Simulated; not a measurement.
# Ag4Zr2, PBE: a self-consistent calculation at fixed positions

Program: an electronic-structure code (development build), plane waves with its own PAW datasets. The cell is a known structure type with other elements put in, at an estimated volume. It was generated, and needn't be a real material.

## Input

Lengths are in Å, energies in eV and positions fractional. Keys for the starting density, mixing and convergence are left out.

```yaml
crystal:
  lattice:
    - [0.0, 3.909797, 3.909797]
    - [3.909797, 0.0, 3.909797]
    - [3.909797, 3.909797, 0.0]
  atoms:
    - { symbol: Ag, position: [0.625, 0.625, 0.625] }
    - { symbol: Ag, position: [0.125, 0.625, 0.625] }
    - { symbol: Ag, position: [0.625, 0.625, 0.125] }
    - { symbol: Ag, position: [0.625, 0.125, 0.625] }
    - { symbol: Zr, position: [0.0, 0.0, 0.0] }
    - { symbol: Zr, position: [0.25, 0.25, 0.25] }
kpoints:
  mp_grid: { grid: [4, 4, 4], shift: [0.0, 0.0, 0.0] }
magnetization:
  spin_polarized: false
scf:
  occupations: { method: gaussian, width: 0.0184 }
  lower_state_search: "off"
hamiltonian:
  pseudopotentials: { kind: paw }
  xc: pbe
basis:
  ecutwfc: 420
```

## Result

- Free energy: -38728.9525 eV per cell, -6454.8254 eV per atom (its zero depends on the PAW datasets)
- Energy extrapolated to zero smearing: -38728.9483 eV per cell
- Valence electrons: 100
- k-points at the start of the run: 8
- Spin: not polarised

Electrons near each atom are the smooth valence density's integral over a sphere (radii in Å: Ag 1.40, Zr 1.40). The spheres may overlap, only waves up to 11 Å⁻¹ are summed, and the values aren't ionic charges.

| Atom | Electrons |
|---|---|
| Ag 1 | 18.19 |
| Ag 2 | 18.19 |
| Ag 3 | 18.19 |
| Ag 4 | 18.19 |
| Zr 5 | 9.79 |
| Zr 6 | 9.79 |

Long-wave Fourier components of the smooth valence density, as its integral over the cell times exp(-iG·r), in electrons:

| h k l | d, Å | Re | Im |
|---|---|---|---|
| 0 1 0 | 4.515 | -13.8 | 13.8 |
| 1 0 0 | 4.515 | -13.8 | 13.8 |
| 0 0 1 | 4.515 | -13.8 | 13.8 |
| 1 1 1 | 4.515 | -13.8 | -13.8 |
| 1 -1 0 | 2.765 | 10.5 | 0.00 |
| 0 1 -1 | 2.765 | 10.5 | 0.00 |
| 1 0 -1 | 2.765 | 10.5 | 0.00 |
| 1 2 1 | 2.765 | 10.5 | 0.00 |
| 2 1 1 | 2.765 | 10.5 | 0.00 |
| 1 1 2 | 2.765 | 10.5 | 0.00 |
| 0 2 1 | 2.358 | 18.6 | 18.6 |
| 2 0 1 | 2.358 | 18.6 | 18.6 |
| 0 1 2 | 2.358 | 18.6 | 18.6 |
| 1 0 2 | 2.358 | 18.6 | 18.6 |

This state isn't known to be the ground state.
